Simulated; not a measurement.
# N2SrC, r2SCAN: a self-consistent calculation at fixed positions

Program: an electronic-structure code (development build), plane waves with its own PAW datasets. The cell is a known structure type with other elements put in, at an estimated volume. It was generated, and needn't be a real material.

## Input

Lengths are in Å, energies in eV and positions fractional. Keys for the starting density, mixing and convergence are left out.

```yaml
crystal:
  lattice:
    - [1.317008, -3.626314, 0.0]
    - [0.0, 2.052313, -3.266913]
    - [4.33395, 3.626314, 0.0]
  atoms:
    - { symbol: "N", position: [0.422, 0.578, 0.266] }
    - { symbol: "N", position: [0.578, 0.422, 0.734] }
    - { symbol: Sr, position: [0.0, 0.0, 0.0] }
    - { symbol: C, position: [0.5, 0.5, 0.5] }
kpoints:
  mp_grid: { grid: [6, 6, 4], shift: [0.5, 0.5, 0.5] }
magnetization:
  spin_polarized: false
scf:
  occupations: { method: gaussian, width: 0.0518 }
  lower_state_search: "off"
hamiltonian:
  pseudopotentials: { kind: paw }
  xc: r2scan
basis:
  ecutwfc: 500
```

## Result

- Free energy: -4580.2817 eV per cell, -1145.0704 eV per atom (its zero depends on the PAW datasets)
- Energy extrapolated to zero smearing: -4580.2817 eV per cell
- Valence electrons: 24
- k-points at the start of the run: 42
- Spin: not polarised

Electrons near each atom are the smooth valence density's integral over a sphere (radii in Å: N 1.02, Sr 1.40, C 1.06). The spheres may overlap, only waves up to 11 Å⁻¹ are summed, and the values aren't ionic charges.

| Atom | Electrons |
|---|---|
| N 1 | 5.40 |
| N 2 | 5.40 |
| Sr 3 | 8.06 |
| C 4 | 5.33 |

Long-wave Fourier components of the smooth valence density, as the integral over the cell of the density times exp(-iG·r), in electrons:

| h k l | d, Å | Re | Im |
|---|---|---|---|
| 0 0 1 | 5.193 | 3.26 | 0.00 |
| 1 0 0 | 3.267 | -3.83 | 0.00 |
| 1 -1 -1 | 3.267 | -3.83 | 0.00 |
| 0 1 0 | 3.267 | -3.83 | 0.00 |
| 1 0 -1 | 3.071 | 11.0 | 0.00 |
| 1 -1 0 | 3.071 | 11.0 | 0.00 |
| 0 1 1 | 3.071 | 11.0 | 0.00 |
| 0 0 2 | 2.597 | -0.49 | 0.00 |
| 1 0 1 | 2.536 | 3.14 | 0.00 |
| 1 -1 -2 | 2.536 | 3.14 | 0.00 |
| 0 1 -1 | 2.536 | 3.14 | 0.00 |
| 0 1 2 | 2.279 | 5.76 | 0.00 |
| 1 -1 1 | 2.279 | 5.76 | 0.00 |
| 1 0 -2 | 2.279 | 5.76 | 0.00 |

This state isn't known to be the ground state.
